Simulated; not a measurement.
# Bi2Pb3S2Se4, PBE: a self-consistent calculation at fixed positions

Program: an electronic-structure code (development build), plane waves with its own PAW datasets. The cell is a known structure type with other elements put in, then strained and with its atoms displaced. It was generated, and needn't be a real material.

## Input

Lengths are in Å, energies in eV and positions fractional. Keys for the starting density, mixing and convergence are left out.

```yaml
crystal:
  lattice:
    - [4.166105, -0.039601, 0.003952]
    - [-2.117348, 3.723858, 0.010112]
    - [-2.075501, 1.321523, 20.144082]
  atoms:
    - { symbol: Bi, position: [0.093891, 0.891787, 0.164565] }
    - { symbol: Bi, position: [0.98531, 0.086333, 0.847921] }
    - { symbol: Pb, position: [0.839856, 0.248692, 0.328903] }
    - { symbol: Pb, position: [0.273894, 0.739294, 0.666185] }
    - { symbol: Pb, position: [0.432165, 0.468608, 0.499176] }
    - { symbol: S, position: [0.676134, 0.2646, 0.077088] }
    - { symbol: S, position: [0.334149, 0.63345, 0.926916] }
    - { symbol: Se, position: [0.420838, 0.556329, 0.248242] }
    - { symbol: Se, position: [0.622295, 0.41436, 0.748333] }
    - { symbol: Se, position: [0.14833, 0.845962, 0.414512] }
    - { symbol: Se, position: [0.009745, 0.230437, 0.572757] }
kpoints:
  mp_grid: { grid: [5, 5, 1], shift: [0.0, 0.5, 0.5] }
magnetization:
  spin_polarized: false
scf:
  occupations: { method: fermi_dirac }
  lower_state_search: "off"
hamiltonian:
  pseudopotentials: { kind: paw }
  xc: pbe
basis:
  ecutwfc: 420
```

## Result

- Free energy: -84193.5996 eV per cell, -7653.9636 eV per atom (its zero depends on the PAW datasets)
- Energy extrapolated to zero smearing: -84193.5926 eV per cell
- Valence electrons: 148
- k-points at the start of the run: 13
- Spin: not polarised

Electrons near each atom are the smooth valence density's integral over a sphere (radii in Å: Bi 1.40, Pb 1.40, S 1.32, Se 1.40). The spheres may overlap, only waves up to 11 Å⁻¹ are summed, and the values aren't ionic charges.

| Atom | Electrons |
|---|---|
| Bi 1 | 12.61 |
| Bi 2 | 12.58 |
| Pb 3 | 11.97 |
| Pb 4 | 11.95 |
| Pb 5 | 12.30 |
| S 6 | 5.03 |
| S 7 | 5.07 |
| Se 8 | 15.11 |
| Se 9 | 15.01 |
| Se 10 | 15.06 |
| Se 11 | 15.44 |

Long-wave Fourier components of the smooth valence density, as its integral over the cell times exp(-iG·r), in electrons:

| h k l | d, Å | Re | Im |
|---|---|---|---|
| 0 0 1 | 20.142 | -28.5 | -2.17 |
| 0 0 2 | 10.071 | -19.2 | 1.10 |
| 0 0 3 | 6.714 | -13.8 | 3.39 |
| 0 0 4 | 5.035 | -0.50 | 1.52 |
| 0 0 5 | 4.028 | -0.45 | 2.25 |
| 0 1 0 | 3.695 | -10.1 | -5.64 |
| 0 1 1 | 3.679 | 19.4 | 0.30 |
| 1 -1 -1 | 3.654 | 5.10 | -7.72 |
| 1 -1 0 | 3.633 | 8.41 | 4.54 |
| 1 0 0 | 3.597 | 8.98 | -16.8 |
| 0 1 -1 | 3.591 | -4.16 | 6.32 |
| 1 0 -1 | 3.575 | 2.93 | 11.9 |
| 1 -1 -2 | 3.559 | -1.10 | 4.07 |
| 0 1 2 | 3.547 | 11.1 | 2.02 |

This state isn't known to be the ground state.
